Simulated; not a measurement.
# Os2Ga2Si2, PBE: a self-consistent calculation at fixed positions

Program: an electronic-structure code (development build), plane waves with its own PAW datasets. The cell is a known structure type with other elements put in, then strained and with its atoms displaced. It was generated, and needn't be a real material.

## Input

Lengths are in Å, energies in eV and positions fractional. Keys for the starting density, mixing and convergence are left out.

```yaml
crystal:
  lattice:
    - [3.176245, 0.003269, 0.015751]
    - [0.003269, 3.256081, -0.006837]
    - [0.039716, -0.017239, 8.018755]
  atoms:
    - { symbol: Os, position: [0.793608, 0.691279, 0.737933] }
    - { symbol: Os, position: [0.127825, 0.21934, 0.277591] }
    - { symbol: Ga, position: [0.322758, 0.294362, 0.905168] }
    - { symbol: Ga, position: [0.670259, 0.670872, 0.11107] }
    - { symbol: Si, position: [0.772578, 0.772808, 0.444298] }
    - { symbol: Si, position: [0.15681, 0.215394, 0.60922] }
kpoints:
  mp_grid: { grid: [6, 6, 3], shift: [0.5, 0.5, 0.0] }
magnetization:
  spin_polarized: false
scf:
  occupations: { method: fermi_dirac, width: 0.052 }
  lower_state_search: "off"
hamiltonian:
  pseudopotentials: { kind: paw }
  xc: pbe
basis:
  ecutwfc: 420
```

## Result

- Free energy: -31604.9443 eV per cell, -5267.4907 eV per atom (its zero depends on the PAW datasets)
- Energy extrapolated to zero smearing: -31604.9294 eV per cell
- Valence electrons: 66
- k-points at the start of the run: 54
- Spin: not polarised

Electrons near each atom are the smooth valence density's integral over a sphere (radii in Å: Os 1.40, Ga 1.40, Si 1.40). The spheres may overlap, only waves up to 11 Å⁻¹ are summed, and the values aren't ionic charges.

| Atom | Electrons |
|---|---|
| Os 1 | 15.44 |
| Os 2 | 15.09 |
| Ga 3 | 12.54 |
| Ga 4 | 12.41 |
| Si 5 | 4.12 |
| Si 6 | 4.36 |

Long-wave Fourier components of the smooth valence density, as its integral over the cell times exp(-iG·r), in electrons:

| h k l | d, Å | Re | Im |
|---|---|---|---|
| 0 0 1 | 8.018 | 10.1 | 0.16 |
| 0 0 2 | 4.009 | -14.7 | 0.89 |
| 0 1 0 | 3.256 | -8.38 | -1.26 |
| 1 0 0 | 3.176 | 1.78 | 2.45 |
| 0 1 -1 | 3.021 | 0.51 | 3.21 |
| 0 1 1 | 3.012 | -12.1 | -4.02 |
| 1 0 1 | 2.963 | -13.1 | -3.34 |
| 1 0 -1 | 2.943 | -4.05 | 2.32 |
| 0 0 3 | 2.673 | -0.12 | 0.03 |
| 0 1 -2 | 2.533 | -17.2 | -3.97 |
| 0 1 2 | 2.522 | 17.0 | 1.26 |
| 1 0 2 | 2.502 | 7.24 | -1.54 |
| 1 0 -2 | 2.478 | -24.5 | -4.86 |
| 1 1 0 | 2.276 | -20.1 | -7.22 |

This state isn't known to be the ground state.
